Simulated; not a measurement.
# B2Ag2La2, r2SCAN with spin-orbit coupling: a self-consistent calculation at fixed positions

Program: an electronic-structure code (development build), plane waves with its own PAW datasets. The cell is a known structure type with other elements put in, at an estimated volume. It was generated, and needn't be a real material.

## Input

Lengths are in Å, energies in eV and positions fractional. Keys for the starting density, mixing and convergence are left out.

```yaml
crystal:
  lattice:
    - [2.152489, 3.72822, 0.0]
    - [-2.152489, 3.72822, 0.0]
    - [0.0, 0.0, 7.457385]
  atoms:
    - { symbol: B, position: [0.3333, 0.3334, 0.4582] }
    - { symbol: B, position: [0.6666, 0.6667, 0.9582] }
    - { symbol: Ag, position: [0.3333, 0.3334, 0.0014] }
    - { symbol: Ag, position: [0.6666, 0.6667, 0.5014] }
    - { symbol: La, position: [0.0, 0.0, 0.25] }
    - { symbol: La, position: [0.0, 0.0, 0.75] }
kpoints:
  mp_grid: { grid: [5, 5, 3], shift: [0.0, 0.0, 0.5] }
magnetization:
  noncollinear: true
  spin_orbit: true
scf:
  occupations: { method: fermi_dirac }
hamiltonian:
  pseudopotentials: { kind: paw_fr }
  xc: r2scan
basis:
  ecutwfc: 500
```

## Result

- Free energy: -28006.0489 eV per cell, -4667.6748 eV per atom (its zero depends on the PAW datasets)
- Energy extrapolated to zero smearing: -28005.9260 eV per cell
- Valence electrons: 66
- k-points at the start of the run: 24
- Spin: spinor wavefunctions, with every site's spin moment under 0.01 μB

Electrons near each atom are the smooth valence density's integral over a sphere (radii in Å: B 1.15, Ag 1.40, La 1.40). The spheres may overlap, only waves up to 11 Å⁻¹ are summed, and the values aren't ionic charges.

| Atom | Electrons |
|---|---|
| B 1 | 2.41 |
| B 2 | 2.41 |
| Ag 3 | 18.26 |
| Ag 4 | 18.26 |
| La 5 | 8.22 |
| La 6 | 8.22 |

Long-wave Fourier components of the smooth valence density, as its integral over the cell times exp(-iG·r), in electrons:

| h k l | d, Å | Re | Im |
|---|---|---|---|
| 0 0 2 | 3.729 | 21.1 | 1.44 |
| 0 1 0 | 3.728 | -5.39 | 0.01 |
| 1 0 0 | 3.728 | -5.39 | -0.01 |
| 1 1 0 | 3.728 | -5.38 | 0.00 |
| 0 1 1 | 3.335 | -1.00 | -20.8 |
| 0 1 -1 | 3.335 | 0.99 | -20.8 |
| 1 0 1 | 3.335 | -0.99 | -20.8 |
| 1 0 -1 | 3.335 | 1.00 | -20.8 |
| 1 1 1 | 3.335 | 0.99 | 20.8 |
| 1 1 -1 | 3.335 | -0.99 | 20.8 |
| 0 1 2 | 2.636 | -18.5 | -0.34 |
| 0 1 -2 | 2.636 | -18.5 | 0.35 |
| 1 0 2 | 2.636 | -18.5 | -0.35 |
| 1 0 -2 | 2.636 | -18.5 | 0.34 |

A later search on this cell and these settings reached a state 11 meV per atom lower, so the state above isn't the ground state.
